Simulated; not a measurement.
# Os2F4, PBEsol with spin-orbit coupling: a self-consistent calculation at fixed positions

Program: an electronic-structure code (development build), plane waves with its own PAW datasets. The cell is a known structure type with other elements put in, then strained and with its atoms displaced. It was generated, and needn't be a real material.

## Input

Lengths are in Å, energies in eV and positions fractional. Keys for the starting density, mixing and convergence are left out.

```yaml
crystal:
  lattice:
    - [4.753549, -0.138858, -0.071727]
    - [-0.160662, 5.451165, 0.002642]
    - [-0.041034, 0.001307, 2.607657]
  atoms:
    - { symbol: Os, position: [0.018687, 0.032211, 0.97248], spin: 2, spin_axis: [-0.01573, 0.0005, 0.99988] }
    - { symbol: Os, position: [0.527726, 0.50885, 0.579176], spin: -2, spin_axis: [-0.01573, 0.0005, 0.99988] }
    - { symbol: F, position: [0.220356, 0.368405, 0.061863] }
    - { symbol: F, position: [0.848767, 0.63212, 0.003867] }
    - { symbol: F, position: [0.645846, 0.132153, 0.457468] }
    - { symbol: F, position: [0.330834, 0.871155, 0.493478] }
kpoints:
  mp_grid: { grid: [4, 4, 7], shift: [0.0, 0.0, 0.0] }
magnetization:
  noncollinear: true
  spin_orbit: true
scf:
  occupations: { method: fermi_dirac, width: 0.0146 }
hamiltonian:
  pseudopotentials: { kind: paw_fr }
  xc: pbesol
basis:
  ecutwfc: 420
```

## Result

- Free energy: -25750.4796 eV per cell, -4291.7466 eV per atom (its zero depends on the PAW datasets)
- Energy extrapolated to zero smearing: -25750.4778 eV per cell
- Valence electrons: 60
- k-points at the start of the run: 112
- Spin: spinor wavefunctions
- Total spin moment of the cell: about (-0.4, 0.1, -0.1) μB

Electrons near each atom are the smooth valence density's integral over a sphere (radii in Å: Os 1.40, F 0.96). The spheres may overlap, only waves up to 11 Å⁻¹ are summed, and the values aren't ionic charges. The spin moments are the program's own, under a smooth weight round each atom that overlaps its neighbours', so an atom can show some of a neighbour's spin and they needn't add up to the total.

| Atom | Electrons | Spin moment (x, y, z), μB |
|---|---|---|
| Os 1 | 14.73 | -0.13, -0.03, -0.02 |
| Os 2 | 15.01 | -0.17, 0.12, -0.03 |
| F 3 | 6.77 | -0.04, 0.02, -0.01 |
| F 4 | 6.73 | -0.04, 0.03, -0.01 |
| F 5 | 6.67 | -0.03, 0.00, -0.01 |
| F 6 | 6.68 | -0.03, 0.00, 0.00 |

Long-wave Fourier components of the smooth valence density, as its integral over the cell times exp(-iG·r), in electrons:

| h k l | d, Å | Re | Im |
|---|---|---|---|
| 0 1 0 | 5.444 | -0.08 | -1.98 |
| 1 0 0 | 4.746 | -1.99 | -0.84 |
| 1 -1 0 | 3.686 | 14.5 | -2.35 |
| 1 1 0 | 3.478 | 12.1 | -3.10 |
| 0 2 0 | 2.722 | 14.1 | -4.17 |
| 0 0 1 | 2.607 | 0.51 | 1.46 |
| 1 -2 0 | 2.423 | -16.2 | 3.67 |
| 2 0 0 | 2.373 | 3.98 | -1.89 |
| 0 1 -1 | 2.352 | 2.01 | 0.35 |
| 0 1 1 | 2.351 | -1.71 | -3.21 |
| 1 0 -1 | 2.315 | 21.5 | -0.16 |
| 1 2 0 | 2.304 | 14.8 | -2.72 |
| 1 0 1 | 2.256 | 18.4 | -3.11 |
| 2 -1 0 | 2.224 | 11.7 | -1.48 |

This state isn't known to be the ground state.
